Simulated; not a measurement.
# NBeCa3, PBE: a self-consistent calculation at fixed positions

Program: an electronic-structure code (development build), plane waves with its own PAW datasets. The cell is a known structure type with other elements put in, at an estimated volume. It was generated, and needn't be a real material.

## Input

Lengths are in Å, energies in eV and positions fractional. Keys for the starting density, mixing and convergence are left out.

```yaml
crystal:
  lattice:
    - [4.497164, 0.0, 0.0]
    - [0.0, 4.497164, 0.0]
    - [0.0, 0.0, 4.497164]
  atoms:
    - { symbol: "N", position: [0.5, 0.5, 0.5] }
    - { symbol: Be, position: [0.0, 0.0, 0.0] }
    - { symbol: Ca, position: [0.0, 0.5, 0.5] }
    - { symbol: Ca, position: [0.5, 0.0, 0.5] }
    - { symbol: Ca, position: [0.5, 0.5, 0.0] }
kpoints:
  mp_grid: { grid: [4, 4, 4], shift: [0.5, 0.5, 0.5] }
magnetization:
  spin_polarized: false
scf:
  occupations: { method: fermi_dirac }
  lower_state_search: "off"
hamiltonian:
  pseudopotentials: { kind: paw }
  xc: pbe
basis:
  ecutwfc: 420
```

## Result

- Free energy: -5927.4604 eV per cell, -1185.4921 eV per atom (its zero depends on the PAW datasets)
- Energy extrapolated to zero smearing: -5927.4132 eV per cell
- Valence electrons: 37
- k-points at the start of the run: 4
- Spin: not polarised

Electrons near each atom are the smooth valence density's integral over a sphere (radii in Å: N 1.02, Be 1.31, Ca 1.40). The spheres may overlap, only waves up to 11 Å⁻¹ are summed, and the values aren't ionic charges.

| Atom | Electrons |
|---|---|
| N 1 | 4.97 |
| Be 2 | 1.50 |
| Ca 3 | 8.79 |
| Ca 4 | 8.79 |
| Ca 5 | 8.79 |

Long-wave Fourier components of the smooth valence density, as its integral over the cell times exp(-iG·r), in electrons:

| h k l | d, Å | Re | Im |
|---|---|---|---|
| 0 0 1 | 4.497 | -10.7 | 0.00 |
| 0 1 0 | 4.497 | -10.7 | 0.00 |
| 1 0 0 | 4.497 | -10.7 | 0.00 |
| 0 1 1 | 3.180 | -1.48 | 0.00 |
| 0 1 -1 | 3.180 | -1.48 | 0.00 |
| 1 0 1 | 3.180 | -1.48 | 0.00 |
| 1 0 -1 | 3.180 | -1.48 | 0.00 |
| 1 1 0 | 3.180 | -1.48 | 0.00 |
| 1 -1 0 | 3.180 | -1.48 | 0.00 |
| 1 1 1 | 2.596 | 12.0 | 0.00 |
| 1 1 -1 | 2.596 | 12.0 | 0.00 |
| 1 -1 1 | 2.596 | 12.0 | 0.00 |
| 1 -1 -1 | 2.596 | 12.0 | 0.00 |
| 0 0 2 | 2.249 | 15.4 | 0.00 |

This state isn't known to be the ground state.
